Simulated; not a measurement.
# Na2O2Hg, a composed functional: a self-consistent calculation at fixed positions

Program: an electronic-structure code (development build), plane waves with its own PAW datasets. The cell is a slab in vacuum. It was generated, and needn't be a real material.

## Input

Lengths are in Å, energies in eV and positions fractional. Keys for the starting density, mixing and convergence are left out.

```yaml
crystal:
  lattice:
    - [7.707038, 0.0, 0.0]
    - [0.614198, 7.012874, 0.0]
    - [0.0, 0.0, 12.201239]
  atoms:
    - { symbol: Na, position: [0.759884, 0.356616, 0.023814] }
    - { symbol: Na, position: [0.426875, 0.66954, 0.028031] }
    - { symbol: O, position: [0.119456, 0.753728, 0.078722] }
    - { symbol: O, position: [0.461062, 0.344105, 0.096143] }
    - { symbol: Hg, position: [0.098854, 0.012332, 0.023726] }
kpoints:
  mp_grid: { grid: [3, 3, 1], shift: [0.5, 0.0, 0.0] }
magnetization:
  spin_polarized: false
scf:
  occupations: { method: fermi_dirac }
  lower_state_search: "off"
hamiltonian:
  pseudopotentials: { kind: paw }
  xc: { exchange: r2scan, correlation: pbe }
basis:
  ecutwfc: 500
```

## Result

- Free energy: -17932.9782 eV per cell, -3586.5956 eV per atom (its zero depends on the PAW datasets)
- Energy extrapolated to zero smearing: -17932.8665 eV per cell
- Valence electrons: 50
- k-points at the start of the run: 5
- Spin: not polarised

Electrons near each atom are the smooth valence density's integral over a sphere (radii in Å: Na 1.40, O 0.95, Hg 1.40). The spheres may overlap, only waves up to 11 Å⁻¹ are summed, and the values aren't ionic charges.

| Atom | Electrons |
|---|---|
| Na 1 | 8.12 |
| Na 2 | 8.17 |
| O 3 | 5.53 |
| O 4 | 5.36 |
| Hg 5 | 18.67 |

Long-wave Fourier components of the smooth valence density, as its integral over the cell times exp(-iG·r), in electrons:

| h k l | d, Å | Re | Im |
|---|---|---|---|
| 0 0 1 | 12.201 | 46.4 | -12.3 |
| 1 0 0 | 7.678 | 6.63 | -12.0 |
| 0 1 0 | 7.013 | 5.82 | 0.12 |
| 1 0 1 | 6.498 | 3.07 | -10.4 |
| 1 0 -1 | 6.498 | 10.5 | -11.1 |
| 0 0 2 | 6.101 | 37.2 | -20.8 |
| 0 1 1 | 6.080 | 6.08 | 1.01 |
| 0 1 -1 | 6.080 | 5.92 | -0.41 |
| 1 1 0 | 5.419 | 31.3 | -10.6 |
| 1 -1 0 | 4.967 | 8.80 | -13.4 |
| 1 1 1 | 4.952 | 31.4 | -18.5 |
| 1 1 -1 | 4.952 | 27.5 | -4.81 |
| 1 0 2 | 4.776 | 0.92 | -7.43 |
| 1 0 -2 | 4.776 | 13.2 | -7.76 |

This state isn't known to be the ground state.
